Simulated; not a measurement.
# Ba2CaWO6, PBE: a self-consistent calculation at fixed positions

Program: an electronic-structure code (development build), plane waves with its own PAW datasets. The cell is strained, with displaced atoms. It was generated, and needn't be a real material.

## Input

Lengths are in Å, energies in eV and positions fractional. Keys for the starting density, mixing and convergence are left out.

```yaml
crystal:
  lattice:
    - [-0.047677, 5.934052, 0.029257]
    - [6.016703, -0.047677, 0.121607]
    - [2.898475, 2.922488, -4.068786]
  atoms:
    - { symbol: Ba, position: [0.750772, 0.254145, 0.507428] }
    - { symbol: Ba, position: [0.245298, 0.752941, 0.499717] }
    - { symbol: Ca, position: [0.988995, 0.000109, 0.014564] }
    - { symbol: W, position: [0.500537, 0.505734, 0.006732] }
    - { symbol: O, position: [0.274087, 0.259573, 0.460478] }
    - { symbol: O, position: [0.730315, 0.721026, 0.557774] }
    - { symbol: O, position: [0.278669, 0.264273, 0.003992] }
    - { symbol: O, position: [0.266409, 0.726366, 0.99404] }
    - { symbol: O, position: [0.714441, 0.739354, 0.002213] }
    - { symbol: O, position: [0.742008, 0.282159, 0.99249] }
kpoints:
  mp_grid: { grid: [4, 4, 4], shift: [0.5, 0.5, 0.0] }
magnetization:
  spin_polarized: false
scf:
  occupations: { method: fermi_dirac }
  lower_state_search: "off"
hamiltonian:
  pseudopotentials: { kind: paw }
  xc: pbe
basis:
  ecutwfc: 420
```

## Result

- Free energy: -27518.3098 eV per cell, -2751.8310 eV per atom (its zero depends on the PAW datasets)
- Energy extrapolated to zero smearing: -27518.3098 eV per cell
- Valence electrons: 80
- k-points at the start of the run: 32
- Spin: not polarised

Electrons near each atom are the smooth valence density's integral over a sphere (radii in Å: Ba 1.40, Ca 1.40, W 1.40, O 0.95). The spheres may overlap, only waves up to 11 Å⁻¹ are summed, and the values aren't ionic charges.

| Atom | Electrons |
|---|---|
| Ba 1 | 7.36 |
| Ba 2 | 7.36 |
| Ca 3 | 8.79 |
| W 4 | 13.66 |
| O 5 | 5.75 |
| O 6 | 5.78 |
| O 7 | 5.72 |
| O 8 | 5.72 |
| O 9 | 5.77 |
| O 10 | 5.72 |

Long-wave Fourier components of the smooth valence density, as the integral over the cell of the density times exp(-iG·r), in electrons:

| h k l | d, Å | Re | Im |
|---|---|---|---|
| 0 1 0 | 4.963 | -6.90 | 0.29 |
| 1 0 0 | 4.847 | -7.02 | 0.53 |
| 1 0 1 | 4.800 | -8.14 | 0.39 |
| 0 1 1 | 4.773 | -7.07 | 0.02 |
| 1 -1 0 | 4.258 | 16.5 | -0.03 |
| 1 1 1 | 4.189 | 16.6 | -0.71 |
| 0 0 1 | 4.141 | 16.7 | 0.03 |
| 0 2 1 | 3.006 | 11.1 | -0.74 |
| 1 -1 1 | 3.001 | 11.2 | 0.80 |
| 1 1 0 | 3.000 | 11.1 | -0.95 |
| 2 0 1 | 2.967 | 11.1 | -0.94 |
| 1 -1 -1 | 2.937 | 10.7 | 2.79 |
| 1 1 2 | 2.894 | 10.7 | -0.74 |
| 1 -2 0 | 2.591 | 1.87 | 0.12 |

This state isn't known to be the ground state.
